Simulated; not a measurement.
# ZrMg, a composed functional: a self-consistent calculation at fixed positions

Program: an electronic-structure code (development build), plane waves with its own PAW datasets. The cell is a known structure type with other elements put in, at an estimated volume. It was generated, and needn't be a real material.

## Input

Lengths are in Å, energies in eV and positions fractional. Keys for the starting density, mixing and convergence are left out.

```yaml
crystal:
  lattice:
    - [3.500406, 0.0, 0.0]
    - [0.0, 3.500406, 0.0]
    - [0.0, 0.0, 3.500406]
  atoms:
    - { symbol: Zr, position: [0.0, 0.0, 0.0] }
    - { symbol: Mg, position: [0.5, 0.5, 0.5] }
kpoints:
  mp_grid: { grid: [3, 3, 3], shift: [0, 0, 0] }
magnetization:
  spin_polarized: false
scf:
  occupations: { method: fermi_dirac }
hamiltonian:
  pseudopotentials: { kind: paw }
  xc:
    exchange: pbe
    correlation: pbe
    exx: { coeff: 0.323, omega: 0.156 }
basis:
  ecutwfc: 420
```

## Result

The hybrid ran on the mesh above. Its free energy and density were then corrected to a 5×5×5 mesh, by adding the change that a PBE run showed between the two meshes.

- Free energy: -6110.7647 eV per cell, -3055.3824 eV per atom (its zero depends on the PAW datasets)
- Valence electrons: 22
- k-points at the start of the run: 4
- Spin: not polarised

Electrons near each atom are the smooth valence density's integral over a sphere (radii in Å: Zr 1.40, Mg 1.40). The spheres may overlap, only waves up to 11 Å⁻¹ are summed, and the values aren't ionic charges.

| Atom | Electrons |
|---|---|
| Zr 1 | 9.82 |
| Mg 2 | 9.17 |

Long-wave Fourier components of the smooth valence density, as its integral over the cell times exp(-iG·r), in electrons:

| h k l | d, Å | Re | Im |
|---|---|---|---|
| 0 0 1 | 3.500 | -0.78 | 0.00 |
| 0 1 0 | 3.500 | -0.78 | 0.00 |
| 1 0 0 | 3.500 | -0.78 | 0.00 |
| 0 1 1 | 2.475 | 10.9 | 0.00 |
| 0 1 -1 | 2.475 | 10.9 | 0.00 |
| 1 0 1 | 2.475 | 10.9 | 0.00 |
| 1 0 -1 | 2.475 | 10.9 | 0.00 |
| 1 1 0 | 2.475 | 10.9 | 0.00 |
| 1 -1 0 | 2.475 | 10.9 | 0.00 |
| 1 1 1 | 2.021 | -2.51 | 0.00 |
| 1 1 -1 | 2.021 | -2.51 | 0.00 |
| 1 -1 1 | 2.021 | -2.51 | 0.00 |
| 1 -1 -1 | 2.021 | -2.51 | 0.00 |
| 0 0 2 | 1.750 | 7.78 | 0.00 |

This state isn't known to be the ground state.
